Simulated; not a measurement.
# In3Ce, PBE: a self-consistent calculation at fixed positions

Program: an electronic-structure code (development build), plane waves with its own PAW datasets. The cell is a known structure type with other elements put in, then strained and with its atoms displaced. It was generated, and needn't be a real material.

## Input

Lengths are in Å, energies in eV and positions fractional. Keys for the starting density, mixing and convergence are left out.

```yaml
crystal:
  lattice:
    - [4.631562, 0.050926, 0.029576]
    - [0.050926, 4.811769, 0.016153]
    - [0.029576, 0.016153, 4.789369]
  atoms:
    - { symbol: In, position: [0.005562, 0.515877, 0.490923] }
    - { symbol: In, position: [0.468692, 0.034451, 0.547852] }
    - { symbol: In, position: [0.528891, 0.511768, 0.017776] }
    - { symbol: Ce, position: [0.977233, 0.022194, 0.011887] }
kpoints:
  mp_grid: { grid: [4, 4, 4], shift: [0.5, 0.0, 0.5] }
magnetization:
  spin_polarized: false
scf:
  occupations: { method: methfessel_paxton, width: 0.0129 }
  lower_state_search: "off"
hamiltonian:
  pseudopotentials: { kind: paw }
  xc: pbe
basis:
  ecutwfc: 420
```

## Result

- Free energy: -23370.5676 eV per cell, -5842.6419 eV per atom (its zero depends on the PAW datasets)
- Energy extrapolated to zero smearing: -23370.5677 eV per cell
- Valence electrons: 51
- k-points at the start of the run: 32
- Spin: not polarised

Electrons near each atom are the smooth valence density's integral over a sphere (radii in Å: In 1.40, Ce 1.40). The spheres may overlap, only waves up to 11 Å⁻¹ are summed, and the values aren't ionic charges.

| Atom | Electrons |
|---|---|
| In 1 | 11.44 |
| In 2 | 11.46 |
| In 3 | 11.46 |
| Ce 4 | 9.34 |

Long-wave Fourier components of the smooth valence density, as its integral over the cell times exp(-iG·r), in electrons:

| h k l | d, Å | Re | Im |
|---|---|---|---|
| 0 1 0 | 4.811 | -2.46 | -1.54 |
| 0 0 1 | 4.789 | -1.87 | 0.72 |
| 1 0 0 | 4.630 | -2.05 | 0.62 |
| 0 1 1 | 3.405 | -1.81 | 4.17 |
| 0 1 -1 | 3.383 | -3.02 | -2.69 |
| 1 1 0 | 3.373 | -3.13 | -0.80 |
| 1 0 1 | 3.350 | -2.66 | 1.73 |
| 1 0 -1 | 3.308 | -4.04 | 6.37 |
| 1 -1 0 | 3.301 | -2.54 | -3.23 |
| 1 1 1 | 2.775 | 24.0 | -5.55 |
| 1 1 -1 | 2.740 | 24.0 | -0.10 |
| 1 -1 1 | 2.723 | 24.0 | 0.88 |
| 1 -1 -1 | 2.712 | 22.3 | 5.84 |
| 0 2 0 | 2.405 | 20.0 | -5.40 |

This state isn't known to be the ground state.
